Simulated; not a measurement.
# Si2H2I2, a composed functional: a self-consistent calculation at fixed positions

Program: an electronic-structure code (development build), plane waves with its own PAW datasets. The cell is a known structure type with other elements put in, then strained and with its atoms displaced. It was generated, and needn't be a real material.

## Input

Lengths are in Å, energies in eV and positions fractional. Keys for the starting density, mixing and convergence are left out.

```yaml
crystal:
  lattice:
    - [4.003603, 0.004606, -0.003149]
    - [0.004606, 3.987786, 0.010999]
    - [-0.006916, 0.024156, 8.802793]
  atoms:
    - { symbol: Si, position: [0.005767, 0.489503, 0.154504] }
    - { symbol: Si, position: [0.49892, 0.994455, 0.841506] }
    - { symbol: H, position: [0.99336, 0.009124, 0.997567] }
    - { symbol: H, position: [0.469859, 0.508971, 0.999959] }
    - { symbol: I, position: [0.994483, 0.499239, 0.669596] }
    - { symbol: I, position: [0.494072, 0.006299, 0.330708] }
kpoints:
  mp_grid: { grid: [5, 5, 2], shift: [0.5, 0.0, 0.0] }
magnetization:
  spin_polarized: false
scf:
  occupations: { method: fermi_dirac, width: 0.0132 }
  lower_state_search: "off"
hamiltonian:
  pseudopotentials: { kind: paw }
  xc: { exchange: r2scan, correlation: pbe }
basis:
  ecutwfc: 500
```

## Result

- Free energy: -16360.7591 eV per cell, -2726.7932 eV per atom (its zero depends on the PAW datasets)
- Energy extrapolated to zero smearing: -16360.7591 eV per cell
- Valence electrons: 44
- k-points at the start of the run: 26
- Spin: not polarised

Electrons near each atom are the smooth valence density's integral over a sphere (radii in Å: Si 1.40, H 0.66, I 1.40). The spheres may overlap, only waves up to 11 Å⁻¹ are summed, and the values aren't ionic charges.

| Atom | Electrons |
|---|---|
| Si 1 | 2.47 |
| Si 2 | 2.47 |
| H 3 | 0.54 |
| H 4 | 0.54 |
| I 5 | 15.04 |
| I 6 | 15.04 |

Long-wave Fourier components of the smooth valence density, as its integral over the cell times exp(-iG·r), in electrons:

| h k l | d, Å | Re | Im |
|---|---|---|---|
| 0 0 1 | 8.803 | -9.73 | 0.07 |
| 0 0 2 | 4.401 | -13.6 | 0.02 |
| 1 0 0 | 4.004 | 0.01 | -0.23 |
| 0 1 0 | 3.988 | -0.01 | -0.60 |
| 1 0 -1 | 3.647 | 0.83 | -18.3 |
| 1 0 1 | 3.642 | -0.70 | 18.0 |
| 0 1 1 | 3.640 | -0.51 | -17.9 |
| 0 1 -1 | 3.625 | 0.42 | 18.3 |
| 1 0 -2 | 2.964 | -0.59 | 18.3 |
| 0 1 2 | 2.963 | 0.24 | 18.7 |
| 1 0 2 | 2.959 | 0.62 | -18.5 |
| 0 1 -2 | 2.947 | -0.24 | -18.1 |
| 0 0 3 | 2.934 | 19.4 | -0.09 |
| 1 1 0 | 2.829 | -19.2 | -0.33 |

This state isn't known to be the ground state.
